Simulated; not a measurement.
# P4O10, r2SCAN: a self-consistent calculation at fixed positions

Program: an electronic-structure code (development build), plane waves with its own PAW datasets. The cell is a known structure type with other elements put in, at an estimated volume, with no exact symmetry. It was generated, and needn't be a real material.

## Input

Lengths are in Å, energies in eV and positions fractional. Keys for the starting density, mixing and convergence are left out.

```yaml
crystal:
  lattice:
    - [-0.00111923, 4.03535715, 2.61946967]
    - [0.00527805, -4.03779218, 2.62322249]
    - [8.11328144, -0.00521285, -2.61490287]
  atoms:
    - { symbol: P, position: [0.351875, 0.004624, 0.350224] }
    - { symbol: P, position: [0.64036, 0.975686, 0.655787] }
    - { symbol: P, position: [0.752511, 0.935132, 0.162228] }
    - { symbol: P, position: [0.754385, 0.599999, 0.839103] }
    - { symbol: O, position: [0.506353, 0.343007, 0.39121] }
    - { symbol: O, position: [0.978572, 0.118034, 0.610351] }
    - { symbol: O, position: [0.844962, 0.189577, 0.095896] }
    - { symbol: O, position: [0.084799, 0.758232, 0.885743] }
    - { symbol: O, position: [0.450486, 0.816125, 0.239103] }
    - { symbol: O, position: [0.607323, 0.243166, 0.769739] }
    - { symbol: O, position: [0.986856, 0.843115, 0.275372] }
    - { symbol: O, position: [0.578011, 0.715075, 0.718573] }
    - { symbol: O, position: [0.36492, 0.839915, 0.49369] }
    - { symbol: O, position: [0.611126, 0.607825, 0.008572] }
kpoints:
  mp_grid: { grid: [4, 4, 3], shift: [0.0, 0.5, 0.5] }
magnetization:
  spin_polarized: false
scf:
  occupations: { method: methfessel_paxton, width: 0.0159 }
  lower_state_search: "off"
hamiltonian:
  pseudopotentials: { kind: paw }
  xc: r2scan
basis:
  ecutwfc: 500
```

## Result

- Free energy: -8722.7143 eV per cell, -623.0510 eV per atom (its zero depends on the PAW datasets)
- Energy extrapolated to zero smearing: -8722.7143 eV per cell
- Valence electrons: 80
- k-points at the start of the run: 24
- Spin: not polarised

Electrons near each atom are the smooth valence density's integral over a sphere (radii in Å: P 1.39, O 0.95). The spheres may overlap, only waves up to 11 Å⁻¹ are summed, and the values aren't ionic charges.

| Atom | Electrons |
|---|---|
| P 1 | 10.37 |
| P 2 | 9.85 |
| P 3 | 9.27 |
| P 4 | 9.78 |
| O 5 | 5.95 |
| O 6 | 5.73 |
| O 7 | 6.01 |
| O 8 | 5.99 |
| O 9 | 6.15 |
| O 10 | 6.15 |
| O 11 | 6.07 |
| O 12 | 6.32 |
| O 13 | 6.11 |
| O 14 | 5.91 |

Long-wave Fourier components of the smooth valence density, as its integral over the cell times exp(-iG·r), in electrons:

| h k l | d, Å | Re | Im |
|---|---|---|---|
| 0 0 1 | 8.115 | -1.15 | 0.03 |
| 0 1 0 | 4.248 | 11.3 | 11.7 |
| 0 1 -1 | 4.243 | -10.6 | 10.1 |
| 1 0 0 | 4.243 | -11.1 | 11.5 |
| 1 0 -1 | 4.242 | 12.5 | 10.8 |
| 0 0 2 | 4.058 | -8.39 | 0.41 |
| 1 -1 0 | 4.037 | 0.29 | 0.01 |
| 1 -1 -1 | 3.616 | 1.71 | -1.64 |
| 1 -1 1 | 3.612 | 1.99 | 0.21 |
| 0 1 1 | 3.417 | -5.54 | -1.12 |
| 1 0 1 | 3.412 | 0.70 | 9.07 |
| 1 0 -2 | 3.410 | -7.16 | 0.19 |
| 0 1 -2 | 3.409 | 0.64 | 4.88 |
| 1 -1 -2 | 2.864 | -21.8 | 2.75 |

This state isn't known to be the ground state.
